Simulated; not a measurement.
# Cl2O8Cu4As2, PBE +U: a self-consistent calculation at fixed positions

Program: an electronic-structure code (development build), plane waves with its own PAW datasets. The cell is strained, with displaced atoms. It was generated, and needn't be a real material.

## Input

Lengths are in Å, energies in eV and positions fractional. Keys for the starting density, mixing and convergence are left out.

```yaml
crystal:
  lattice:
    - [7.062356, -0.022314, 0.00673]
    - [-0.02138, 6.8002, 0.013824]
    - [-0.094114, 0.010652, 5.045595]
  atoms:
    - { symbol: Cl, position: [0.234029, 0.247982, 0.819609] }
    - { symbol: Cl, position: [0.758982, 0.746507, 0.160306] }
    - { symbol: O, position: [0.201728, 0.536161, 0.307657] }
    - { symbol: O, position: [0.803546, 0.038627, 0.717418] }
    - { symbol: O, position: [0.798538, 0.439263, 0.68873] }
    - { symbol: O, position: [0.202977, 0.9439, 0.308216] }
    - { symbol: Cu, position: [0.997697, 0.000135, 0.015237], spin: 1.0 }
    - { symbol: Cu, position: [0.002955, 0.499421, 0.992237], spin: -1.0 }
    - { symbol: O, position: [0.43826, 0.765374, 0.659921] }
    - { symbol: O, position: [0.552283, 0.254873, 0.330232] }
    - { symbol: O, position: [0.052069, 0.759478, 0.77038] }
    - { symbol: O, position: [0.935208, 0.234098, 0.236638] }
    - { symbol: Cu, position: [0.276912, 0.260913, 0.358993], spin: 1.0 }
    - { symbol: Cu, position: [0.733484, 0.752645, 0.641957], spin: -1.0 }
    - { symbol: As, position: [0.253973, 0.74453, 0.503641] }
    - { symbol: As, position: [0.754857, 0.240483, 0.495153] }
kpoints:
  mp_grid: { grid: [3, 3, 4], shift: [0.5, 0.5, 0.5] }
magnetization:
  spin_polarized: true
scf:
  occupations: { method: fermi_dirac }
hamiltonian:
  pseudopotentials: { kind: paw }
  xc: pbe
  hubbard:
    projectors: all-electron-ortho-atomic
    sites: [{ species: Cu, l: d, u: 6.83, j: 0.91 }]
basis:
  ecutwfc: 420
```

## Result

- Free energy: -42898.5336 eV per cell, -2681.1583 eV per atom (its zero depends on the PAW datasets)
- Energy extrapolated to zero smearing: -42898.5236 eV per cell
- Valence electrons: 168
- k-points at the start of the run: 18
- Spin: collinear
- Total spin moment of the cell: about 0.0 μB

Electrons near each atom are the smooth valence density's integral over a sphere (radii in Å: Cl 1.28, O 0.95, Cu 1.40, As 1.40). The spheres may overlap, only waves up to 11 Å⁻¹ are summed, and the values aren't ionic charges. The spin moments are the program's own, from other spheres that don't overlap.

| Atom | Electrons | Spin moment, μB |
|---|---|---|
| Cl 1 | 6.26 | 0.01 |
| Cl 2 | 6.26 | -0.02 |
| O 3 | 5.71 | 0.05 |
| O 4 | 5.68 | -0.06 |
| O 5 | 5.74 | -0.09 |
| O 6 | 5.73 | 0.08 |
| Cu 7 | 18.52 | 0.69 |
| Cu 8 | 18.24 | -0.66 |
| O 9 | 5.96 | -0.02 |
| O 10 | 5.77 | 0.04 |
| O 11 | 5.57 | -0.11 |
| O 12 | 5.64 | 0.05 |
| Cu 13 | 18.44 | 0.69 |
| Cu 14 | 18.24 | -0.67 |
| As 15 | 16.58 | 0.00 |
| As 16 | 16.12 | 0.00 |

Long-wave Fourier components of the smooth valence density, as its integral over the cell times exp(-iG·r), in electrons:

| h k l | d, Å | Re | Im |
|---|---|---|---|
| 1 0 0 | 7.061 | 38.7 | 0.15 |
| 0 1 0 | 6.800 | 0.71 | -0.28 |
| 0 0 1 | 5.046 | -18.4 | -0.47 |
| 1 -1 0 | 4.913 | 6.46 | 2.80 |
| 1 1 0 | 4.883 | -4.86 | 3.36 |
| 1 0 -1 | 4.140 | 66.2 | 0.49 |
| 1 0 1 | 4.071 | 11.6 | 2.22 |
| 0 1 1 | 4.060 | -29.4 | 0.20 |
| 0 1 -1 | 4.044 | 31.1 | 0.55 |
| 1 -1 -1 | 3.547 | 13.4 | 1.36 |
| 2 0 0 | 3.531 | -29.7 | 3.96 |
| 1 1 -1 | 3.525 | -14.3 | 2.87 |
| 1 -1 1 | 3.494 | 5.99 | -2.96 |
| 1 1 1 | 3.493 | -3.96 | -3.51 |

This state isn't known to be the ground state.
